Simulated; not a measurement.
# CuF3K, r2SCAN +U: a self-consistent calculation at fixed positions

Program: an electronic-structure code (development build), plane waves with its own PAW datasets. The cell is a known structure type with other elements put in, at an estimated volume. It was generated, and needn't be a real material.

## Input

Lengths are in Å, energies in eV and positions fractional. Keys for the starting density, mixing and convergence are left out.

```yaml
crystal:
  lattice:
    - [4.15456556, 0.0, 0.0]
    - [0.0, 4.15456556, 0.0]
    - [0.0, 0.0, 4.15456556]
  atoms:
    - { symbol: Cu, position: [0.0, 0.0, 0.0], spin: 1.0 }
    - { symbol: F, position: [0.5, 0.0, 0.0] }
    - { symbol: F, position: [0.0, 0.5, 0.0] }
    - { symbol: F, position: [0.0, 0.0, 0.5] }
    - { symbol: K, position: [0.5, 0.5, 0.5] }
kpoints:
  mp_grid: { grid: [4, 4, 4], shift: [0.0, 0.0, 0.0] }
magnetization:
  spin_polarized: true
scf:
  occupations: { method: fermi_dirac }
hamiltonian:
  pseudopotentials: { kind: paw }
  xc: r2scan
  hubbard:
    projectors: all-electron-ortho-atomic
    sites: [{ species: Cu, l: d, u_eff: 5.54 }]
basis:
  ecutwfc: 500
```

## Result

- Free energy: -10605.1925 eV per cell, -2121.0385 eV per atom (its zero depends on the PAW datasets)
- Energy extrapolated to zero smearing: -10605.1925 eV per cell
- Valence electrons: 49
- k-points at the start of the run: 36 (the crystal's symmetry wasn't imposed)
- Spin: collinear
- Total spin moment of the cell: about 1.0 μB

Electrons near each atom are the smooth valence density's integral over a sphere (radii in Å: Cu 1.40, F 0.96, K 1.40). The spheres may overlap, only waves up to 11 Å⁻¹ are summed, and the values aren't ionic charges. The spin moments are the program's own, from other spheres that don't overlap.

| Atom | Electrons | Spin moment, μB |
|---|---|---|
| Cu 1 | 18.22 | 0.89 |
| F 2 | 6.72 | 0.06 |
| F 3 | 6.73 | 0.01 |
| F 4 | 6.73 | 0.01 |
| K 5 | 7.82 | 0.00 |

Eigenvalues of the Hubbard occupation matrices (spin up; spin down):

- Cu 1 3d: 0.99 0.99 0.99 0.99 1.00; 0.11 0.99 1.00 1.00 1.00

Long-wave Fourier components of the smooth valence density, as the integral over the cell of the density times exp(-iG·r), in electrons:

| h k l | d, Å | Re | Im |
|---|---|---|---|
| 0 0 1 | 4.155 | 15.9 | 0.00 |
| 0 1 0 | 4.155 | 15.9 | 0.00 |
| 1 0 0 | 4.155 | 15.9 | 0.00 |
| 0 1 1 | 2.938 | 13.6 | 0.00 |
| 0 1 -1 | 2.938 | 13.6 | 0.00 |
| 1 0 1 | 2.938 | 13.7 | 0.00 |
| 1 0 -1 | 2.938 | 13.7 | 0.00 |
| 1 1 0 | 2.938 | 13.7 | 0.00 |
| 1 -1 0 | 2.938 | 13.7 | 0.00 |
| 1 1 1 | 2.399 | -5.41 | 0.00 |
| 1 1 -1 | 2.399 | -5.41 | 0.00 |
| 1 -1 1 | 2.399 | -5.41 | 0.00 |
| 1 -1 -1 | 2.399 | -5.41 | 0.00 |
| 0 0 2 | 2.077 | 27.3 | 0.00 |

This state isn't known to be the ground state.
